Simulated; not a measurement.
# LaC4H12, r2SCAN: a self-consistent calculation at fixed positions

Program: an electronic-structure code (development build), plane waves with its own PAW datasets. The system is an isolated atom, molecule or cluster in a periodic box.

## Input

Lengths are in Å, energies in eV and positions fractional. Keys for the starting density, mixing and convergence are left out.

```yaml
crystal:
  lattice:
    - [15.940927, 0.0, 0.0]
    - [0.0, 15.940927, 0.0]
    - [0.0, 0.0, 15.940927]
  atoms:
    - { symbol: La, position: [0.5, 0.5, 0.5] }
    - { symbol: C, position: [0.594019433, 0.594019433, 0.594019433] }
    - { symbol: H, position: [0.58069588, 0.58069588, 0.659749502] }
    - { symbol: H, position: [0.659749502, 0.58069588, 0.58069588] }
    - { symbol: H, position: [0.58069588, 0.659749502, 0.58069588] }
    - { symbol: C, position: [0.594019433, 0.405980567, 0.405980567] }
    - { symbol: H, position: [0.633398295, 0.366601705, 0.445655328] }
    - { symbol: H, position: [0.554344672, 0.366601705, 0.366601705] }
    - { symbol: H, position: [0.633398295, 0.445655328, 0.366601705] }
    - { symbol: C, position: [0.405980567, 0.594019433, 0.405980567] }
    - { symbol: H, position: [0.366601705, 0.633398295, 0.445655328] }
    - { symbol: H, position: [0.445655328, 0.633398295, 0.366601705] }
    - { symbol: H, position: [0.366601705, 0.554344672, 0.366601705] }
    - { symbol: C, position: [0.405980567, 0.405980567, 0.594019433] }
    - { symbol: H, position: [0.41930412, 0.41930412, 0.659749502] }
    - { symbol: H, position: [0.340250498, 0.41930412, 0.58069588] }
    - { symbol: H, position: [0.41930412, 0.340250498, 0.58069588] }
kpoints:
  mp_grid: { grid: [1, 1, 1], shift: [0.0, 0.0, 0.0] }
magnetization:
  spin_polarized: false
scf:
  occupations: { method: fermi_dirac }
  lower_state_search: "off"
hamiltonian:
  pseudopotentials: { kind: paw }
  xc: r2scan
basis:
  ecutwfc: 500
```

## Result

- Free energy: -7462.4358 eV per cell, -438.9668 eV per atom (its zero depends on the PAW datasets)
- Energy extrapolated to zero smearing: -7462.2963 eV per cell
- Valence electrons: 39
- k-points at the start of the run: 1
- Spin: not polarised

Electrons near each atom are the smooth valence density's integral over a sphere (radii in Å: La 1.40, C 1.06, H 0.66). The spheres may overlap, only waves up to 11 Å⁻¹ are summed, and the values aren't ionic charges.

| Atom | Electrons |
|---|---|
| La 1 | 8.19 |
| C 2 | 4.37 |
| H 3 | 0.87 |
| H 4 | 0.87 |
| H 5 | 0.87 |
| C 6 | 4.37 |
| H 7 | 0.87 |
| H 8 | 0.87 |
| H 9 | 0.87 |
| C 10 | 4.37 |
| H 11 | 0.87 |
| H 12 | 0.87 |
| H 13 | 0.87 |
| C 14 | 4.37 |
| H 15 | 0.87 |
| H 16 | 0.87 |
| H 17 | 0.87 |

Long-wave Fourier components of the smooth valence density, as its integral over the cell times exp(-iG·r), in electrons:

| h k l | d, Å | Re | Im |
|---|---|---|---|
| 0 0 1 | 15.941 | -32.5 | -0.01 |
| 0 1 0 | 15.941 | -32.5 | 0.00 |
| 1 0 0 | 15.941 | -32.5 | 0.00 |
| 0 1 1 | 11.272 | 27.3 | 0.00 |
| 0 1 -1 | 11.272 | 27.3 | 0.00 |
| 1 0 1 | 11.272 | 27.3 | 0.00 |
| 1 0 -1 | 11.272 | 27.3 | 0.00 |
| 1 1 0 | 11.272 | 27.3 | 0.00 |
| 1 -1 0 | 11.272 | 27.3 | 0.00 |
| 1 1 1 | 9.204 | -23.1 | -4.94 |
| 1 1 -1 | 9.204 | -23.1 | 4.94 |
| 1 -1 1 | 9.204 | -23.1 | 4.98 |
| 1 -1 -1 | 9.204 | -23.1 | -4.98 |
| 0 0 2 | 7.971 | 17.1 | 0.03 |

This state isn't known to be the ground state.
